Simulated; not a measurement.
# OsF6K, a composed functional: a self-consistent calculation at fixed positions

Program: an electronic-structure code (development build), plane waves with its own PAW datasets. The cell is strained, with displaced atoms. It was generated, and needn't be a real material.

## Input

Lengths are in Å, energies in eV and positions fractional. Keys for the starting density, mixing and convergence are left out.

```yaml
crystal:
  lattice:
    - [4.970879, 0.039248, -0.160006]
    - [-0.582355, 4.756108, -0.082611]
    - [-0.783981, -0.786523, 4.9697]
  atoms:
    - { symbol: Os, position: [0.991653, 0.990081, 0.995178] }
    - { symbol: F, position: [0.710988, 0.780526, 0.094358] }
    - { symbol: F, position: [0.100344, 0.731264, 0.791261] }
    - { symbol: F, position: [0.796868, 0.107287, 0.723074] }
    - { symbol: F, position: [0.282568, 0.214552, 0.901325] }
    - { symbol: F, position: [0.903624, 0.290762, 0.20264] }
    - { symbol: F, position: [0.219524, 0.887272, 0.277506] }
    - { symbol: K, position: [0.485893, 0.502738, 0.502224] }
kpoints:
  mp_grid: { grid: [4, 4, 4], shift: [0.0, 0.5, 0.5] }
magnetization:
  spin_polarized: false
scf:
  occupations: { method: methfessel_paxton, width: 0.1593 }
  lower_state_search: "off"
hamiltonian:
  pseudopotentials: { kind: paw }
  xc: { exchange: { pbe: 0.41, b88: 0.59 }, correlation: lda }
basis:
  ecutwfc: 420
```

## Result

- Free energy: -17965.8094 eV per cell, -2245.7262 eV per atom (its zero depends on the PAW datasets)
- Energy extrapolated to zero smearing: -17965.7935 eV per cell
- Valence electrons: 67
- k-points at the start of the run: 32
- Spin: not polarised

Electrons near each atom are the smooth valence density's integral over a sphere (radii in Å: Os 1.40, F 0.96, K 1.40). The spheres may overlap, only waves up to 11 Å⁻¹ are summed, and the values aren't ionic charges.

| Atom | Electrons |
|---|---|
| Os 1 | 17.22 |
| F 2 | 6.80 |
| F 3 | 6.91 |
| F 4 | 6.87 |
| F 5 | 6.78 |
| F 6 | 6.82 |
| F 7 | 6.81 |
| K 8 | 7.80 |

Long-wave Fourier components of the smooth valence density, as the integral over the cell of the density times exp(-iG·r), in electrons:

| h k l | d, Å | Re | Im |
|---|---|---|---|
| 0 0 1 | 4.924 | 17.3 | 0.63 |
| 1 0 0 | 4.834 | 15.9 | -0.36 |
| 0 1 0 | 4.687 | 15.3 | 1.18 |
| 1 0 -1 | 3.875 | 14.9 | 0.41 |
| 0 1 -1 | 3.741 | 13.3 | -0.83 |
| 1 -1 0 | 3.640 | 13.3 | 0.43 |
| 1 1 0 | 3.144 | 16.7 | 0.31 |
| 1 0 1 | 3.140 | 16.1 | 1.92 |
| 0 1 1 | 3.130 | 16.9 | 1.54 |
| 1 1 -1 | 3.020 | 10.5 | -1.09 |
| 1 -1 -1 | 2.954 | 10.4 | -2.09 |
| 1 -1 1 | 2.901 | 10.6 | 0.96 |
| 0 0 2 | 2.462 | -2.73 | 0.14 |
| 2 0 0 | 2.417 | -3.03 | 1.88 |

This state isn't known to be the ground state.
